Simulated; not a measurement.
# Cd6Lu2, r2SCAN: a self-consistent calculation at fixed positions

Program: an electronic-structure code (development build), plane waves with its own PAW datasets. The cell is strained, with displaced atoms. It was generated, and needn't be a real material.

## Input

Lengths are in Å, energies in eV and positions fractional. Keys for the starting density, mixing and convergence are left out.

```yaml
crystal:
  lattice:
    - [3.62636, 5.352017, 0.007134]
    - [3.64697, -5.366009, -0.011026]
    - [0.002601, -0.008239, -4.878213]
  atoms:
    - { symbol: Cd, position: [0.280637, 0.133079, 0.747739] }
    - { symbol: Cd, position: [0.681317, 0.913917, 0.290072] }
    - { symbol: Cd, position: [0.092865, 0.318513, 0.253137] }
    - { symbol: Cd, position: [0.864745, 0.661526, 0.717025] }
    - { symbol: Lu, position: [0.385265, 0.606916, 0.770319] }
    - { symbol: Lu, position: [0.656798, 0.38946, 0.264582] }
    - { symbol: Cd, position: [0.812866, 0.14622, 0.710727] }
    - { symbol: Cd, position: [0.185085, 0.853823, 0.257431] }
kpoints:
  mp_grid: { grid: [3, 3, 4], shift: [0.0, 0.5, 0.5] }
magnetization:
  spin_polarized: false
scf:
  occupations: { method: fermi_dirac }
  lower_state_search: "off"
hamiltonian:
  pseudopotentials: { kind: paw }
  xc: r2scan
basis:
  ecutwfc: 500
```

## Result

- Free energy: -79097.3265 eV per cell, -9887.1658 eV per atom (its zero depends on the PAW datasets)
- Energy extrapolated to zero smearing: -79097.2540 eV per cell
- Valence electrons: 170
- k-points at the start of the run: 18
- Spin: not polarised

Electrons near each atom are the smooth valence density's integral over a sphere (radii in Å: Cd 1.40, Lu 1.40). The spheres may overlap, only waves up to 11 Å⁻¹ are summed, and the values aren't ionic charges.

| Atom | Electrons |
|---|---|
| Cd 1 | 18.79 |
| Cd 2 | 18.88 |
| Cd 3 | 18.81 |
| Cd 4 | 18.84 |
| Lu 5 | 22.76 |
| Lu 6 | 22.79 |
| Cd 7 | 18.86 |
| Cd 8 | 18.72 |

Long-wave Fourier components of the smooth valence density, as its integral over the cell times exp(-iG·r), in electrons:

| h k l | d, Å | Re | Im |
|---|---|---|---|
| 0 1 0 | 6.029 | -2.45 | -5.53 |
| 1 0 0 | 6.008 | 0.73 | 6.25 |
| 1 -1 0 | 5.359 | 4.33 | 3.58 |
| 0 0 1 | 4.878 | -12.5 | -0.42 |
| 0 1 1 | 3.797 | -12.6 | -3.64 |
| 1 0 -1 | 3.789 | -12.8 | -7.67 |
| 0 1 -1 | 3.787 | 2.82 | 5.34 |
| 1 0 1 | 3.785 | 6.24 | -15.1 |
| 1 1 0 | 3.637 | 13.1 | -9.11 |
| 1 -1 -1 | 3.614 | 8.56 | -14.2 |
| 1 -1 1 | 3.601 | -5.89 | 15.5 |
| 1 -2 0 | 3.212 | -11.5 | 6.21 |
| 2 -1 0 | 3.202 | -6.86 | -13.4 |
| 0 2 0 | 3.015 | -9.95 | -3.18 |

This state isn't known to be the ground state.
